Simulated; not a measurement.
# F2O2Cl2Pb4, BLYP: a self-consistent calculation at fixed positions

Program: an electronic-structure code (development build), plane waves with its own PAW datasets. The cell matches entry 1529571 of the Crystallography Open Database, at 1.028 times its volume per atom.

## Input

Lengths are in Å, energies in eV and positions fractional. Keys for the starting density, mixing and convergence are left out.

```yaml
crystal:
  lattice:
    - [-5.806093, 0.0, 0.0]
    - [0.0, -5.780656, 0.0]
    - [0.0, 2.890328, 6.329359]
  atoms:
    - { symbol: F, position: [0.5, 0.25, 0.5] }
    - { symbol: F, position: [0.5, 0.75, 0.5] }
    - { symbol: O, position: [0.0, 0.25, 0.5] }
    - { symbol: O, position: [0.0, 0.75, 0.5] }
    - { symbol: Cl, position: [0.7773, 0.25, 0.0] }
    - { symbol: Cl, position: [0.2227, 0.75, 0.0] }
    - { symbol: Pb, position: [0.77954, 0.89651, 0.29302] }
    - { symbol: Pb, position: [0.22046, 0.39651, 0.29302] }
    - { symbol: Pb, position: [0.77954, 0.60349, 0.70698] }
    - { symbol: Pb, position: [0.22046, 0.10349, 0.70698] }
kpoints:
  mp_grid: { grid: [3, 4, 3], shift: [0.0, 0.5, 0.5] }
magnetization:
  spin_polarized: false
scf:
  occupations: { method: cold, width: 0.0206 }
  lower_state_search: "off"
hamiltonian:
  pseudopotentials: { kind: paw }
  xc: blyp
basis:
  ecutwfc: 420
```

## Result

- Free energy: -52673.9851 eV per cell, -5267.3985 eV per atom (its zero depends on the PAW datasets)
- Energy extrapolated to zero smearing: -52673.9851 eV per cell
- Valence electrons: 96
- k-points at the start of the run: 12
- Spin: not polarised

Electrons near each atom are the smooth valence density's integral over a sphere (radii in Å: F 0.96, O 0.95, Cl 1.28, Pb 1.40). The spheres may overlap, only waves up to 11 Å⁻¹ are summed, and the values aren't ionic charges.

| Atom | Electrons |
|---|---|
| F 1 | 6.68 |
| F 2 | 6.68 |
| O 3 | 5.64 |
| O 4 | 5.64 |
| Cl 5 | 6.19 |
| Cl 6 | 6.19 |
| Pb 7 | 11.85 |
| Pb 8 | 11.85 |
| Pb 9 | 11.85 |
| Pb 10 | 11.85 |

Long-wave Fourier components of the smooth valence density, as its integral over the cell times exp(-iG·r), in electrons:

| h k l | d, Å | Re | Im |
|---|---|---|---|
| 0 0 1 | 6.329 | -25.0 | 0.00 |
| 1 0 0 | 5.806 | 8.42 | 0.00 |
| 1 0 1 | 4.279 | 1.68 | 0.00 |
| 1 0 -1 | 4.279 | 1.68 | 0.00 |
| 1 1 0 | 3.897 | -12.8 | 0.00 |
| 1 1 -1 | 3.897 | -12.8 | 0.00 |
| 1 -1 0 | 3.897 | 12.8 | 0.00 |
| 1 -1 1 | 3.897 | 12.8 | 0.00 |
| 0 0 2 | 3.165 | 1.29 | 0.00 |
| 1 1 1 | 2.939 | 33.4 | 0.00 |
| 1 1 -2 | 2.939 | 33.4 | 0.00 |
| 1 -1 2 | 2.939 | -33.4 | 0.00 |
| 1 -1 -1 | 2.939 | -33.4 | 0.00 |
| 2 0 0 | 2.903 | -13.6 | 0.00 |

This state isn't known to be the ground state.
